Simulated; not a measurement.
# La2Fe2As2O2, PBE: a self-consistent calculation at fixed positions

Program: an electronic-structure code (development build), plane waves with its own PAW datasets. The cell is strained, with displaced atoms. It was generated, and needn't be a real material.

## Input

Lengths are in Å, energies in eV and positions fractional. Keys for the starting density, mixing and convergence are left out.

```yaml
crystal:
  lattice:
    - [4.077958, -0.050524, 0.089628]
    - [-0.050524, 3.947708, -0.111595]
    - [0.194142, -0.241725, 9.050597]
  atoms:
    - { symbol: La, position: [0.254319, 0.249616, 0.142151] }
    - { symbol: La, position: [0.743242, 0.731885, 0.855114] }
    - { symbol: Fe, position: [0.765589, 0.253136, 0.499841] }
    - { symbol: Fe, position: [0.25466, 0.75155, 0.497512] }
    - { symbol: As, position: [0.252119, 0.243376, 0.647054] }
    - { symbol: As, position: [0.756312, 0.737655, 0.352615] }
    - { symbol: O, position: [0.759806, 0.226286, 0.998373] }
    - { symbol: O, position: [0.266066, 0.754224, 0.000137] }
kpoints:
  mp_grid: { grid: [5, 5, 2], shift: [0.0, 0.0, 0.0] }
magnetization:
  spin_polarized: false
scf:
  occupations: { method: fermi_dirac }
  lower_state_search: "off"
hamiltonian:
  pseudopotentials: { kind: paw }
  xc: pbe
basis:
  ecutwfc: 420
```

## Result

- Free energy: -32317.3641 eV per cell, -4039.6705 eV per atom (its zero depends on the PAW datasets)
- Energy extrapolated to zero smearing: -32317.2906 eV per cell
- Valence electrons: 96
- k-points at the start of the run: 26
- Spin: not polarised

Electrons near each atom are the smooth valence density's integral over a sphere (radii in Å: La 1.40, Fe 1.40, As 1.40, O 0.95). The spheres may overlap, only waves up to 11 Å⁻¹ are summed, and the values aren't ionic charges.

| Atom | Electrons |
|---|---|
| La 1 | 8.28 |
| La 2 | 8.29 |
| Fe 3 | 15.79 |
| Fe 4 | 15.80 |
| As 5 | 14.31 |
| As 6 | 14.32 |
| O 7 | 5.70 |
| O 8 | 5.71 |

Long-wave Fourier components of the smooth valence density, as its integral over the cell times exp(-iG·r), in electrons:

| h k l | d, Å | Re | Im |
|---|---|---|---|
| 0 0 1 | 9.034 | -24.2 | -0.12 |
| 0 0 2 | 4.517 | 28.2 | 0.49 |
| 1 0 0 | 4.074 | 0.61 | -0.05 |
| 0 1 0 | 3.942 | -0.32 | -0.01 |
| 1 0 1 | 3.774 | 7.83 | -0.53 |
| 0 1 -1 | 3.687 | -8.96 | -0.59 |
| 1 0 -1 | 3.656 | -10.9 | 0.56 |
| 0 1 1 | 3.544 | 10.8 | 0.58 |
| 1 0 2 | 3.091 | -27.1 | 0.25 |
| 0 1 -2 | 3.053 | 28.8 | 1.50 |
| 0 0 3 | 3.011 | -2.21 | -0.57 |
| 1 0 -2 | 2.964 | 27.2 | -0.65 |
| 0 1 2 | 2.894 | -25.4 | -1.64 |
| 1 -1 0 | 2.867 | -4.07 | 0.28 |

This state isn't known to be the ground state.
